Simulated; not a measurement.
# Sr2Cl2In2P2, a composed functional: a self-consistent calculation at fixed positions

Program: an electronic-structure code (development build), plane waves with its own PAW datasets. The cell is a known structure type with other elements put in, then strained and with its atoms displaced. It was generated, and needn't be a real material.

## Input

Lengths are in Å, energies in eV and positions fractional. Keys for the starting density, mixing and convergence are left out.

```yaml
crystal:
  lattice:
    - [4.465887, 0.0535, 0.051892]
    - [0.0535, 4.346999, 0.056931]
    - [0.11599, 0.127254, 10.045025]
  atoms:
    - { symbol: Sr, position: [0.242861, 0.272154, 0.34065] }
    - { symbol: Sr, position: [0.752271, 0.717919, 0.636081] }
    - { symbol: Cl, position: [0.208731, 0.760769, 0.511091] }
    - { symbol: Cl, position: [0.744499, 0.229274, 0.498308] }
    - { symbol: In, position: [0.257256, 0.732306, 0.992438] }
    - { symbol: In, position: [0.773846, 0.246212, 0.01409] }
    - { symbol: P, position: [0.760201, 0.719574, 0.170936] }
    - { symbol: P, position: [0.28289, 0.21911, 0.833199] }
kpoints:
  mp_grid: { grid: [4, 4, 2], shift: [0.5, 0.5, 0.5] }
magnetization:
  spin_polarized: false
scf:
  occupations: { method: fermi_dirac }
  lower_state_search: "off"
hamiltonian:
  pseudopotentials: { kind: paw }
  xc: { exchange: { slater: 0.68, rpbe: 0.32 }, correlation: pbe }
basis:
  ecutwfc: 420
```

## Result

- Free energy: -21379.3867 eV per cell, -2672.4233 eV per atom (its zero depends on the PAW datasets)
- Energy extrapolated to zero smearing: -21379.2772 eV per cell
- Valence electrons: 70
- k-points at the start of the run: 16
- Spin: not polarised

Electrons near each atom are the smooth valence density's integral over a sphere (radii in Å: Sr 1.40, Cl 1.28, In 1.40, P 1.39). The spheres may overlap, only waves up to 11 Å⁻¹ are summed, and the values aren't ionic charges.

| Atom | Electrons |
|---|---|
| Sr 1 | 8.08 |
| Sr 2 | 8.29 |
| Cl 3 | 6.40 |
| Cl 4 | 6.38 |
| In 5 | 11.51 |
| In 6 | 11.51 |
| P 7 | 4.29 |
| P 8 | 4.24 |

Long-wave Fourier components of the smooth valence density, as its integral over the cell times exp(-iG·r), in electrons:

| h k l | d, Å | Re | Im |
|---|---|---|---|
| 0 0 1 | 10.040 | 4.92 | -0.96 |
| 0 0 2 | 5.020 | 23.8 | -2.03 |
| 1 0 0 | 4.464 | 2.11 | 0.16 |
| 0 1 0 | 4.345 | -2.06 | -0.06 |
| 1 0 1 | 4.114 | -3.75 | -2.03 |
| 1 0 -1 | 4.045 | 2.66 | -0.17 |
| 0 1 1 | 4.025 | -6.77 | -0.08 |
| 0 1 -1 | 3.951 | 5.79 | -1.51 |
| 1 0 2 | 3.374 | 17.1 | 0.57 |
| 0 0 3 | 3.347 | 13.3 | 2.04 |
| 0 1 2 | 3.327 | 12.3 | 2.31 |
| 1 0 -2 | 3.299 | -13.1 | 2.05 |
| 0 1 -2 | 3.245 | -10.9 | 0.41 |
| 1 1 0 | 3.151 | 9.58 | 0.21 |

This state isn't known to be the ground state.
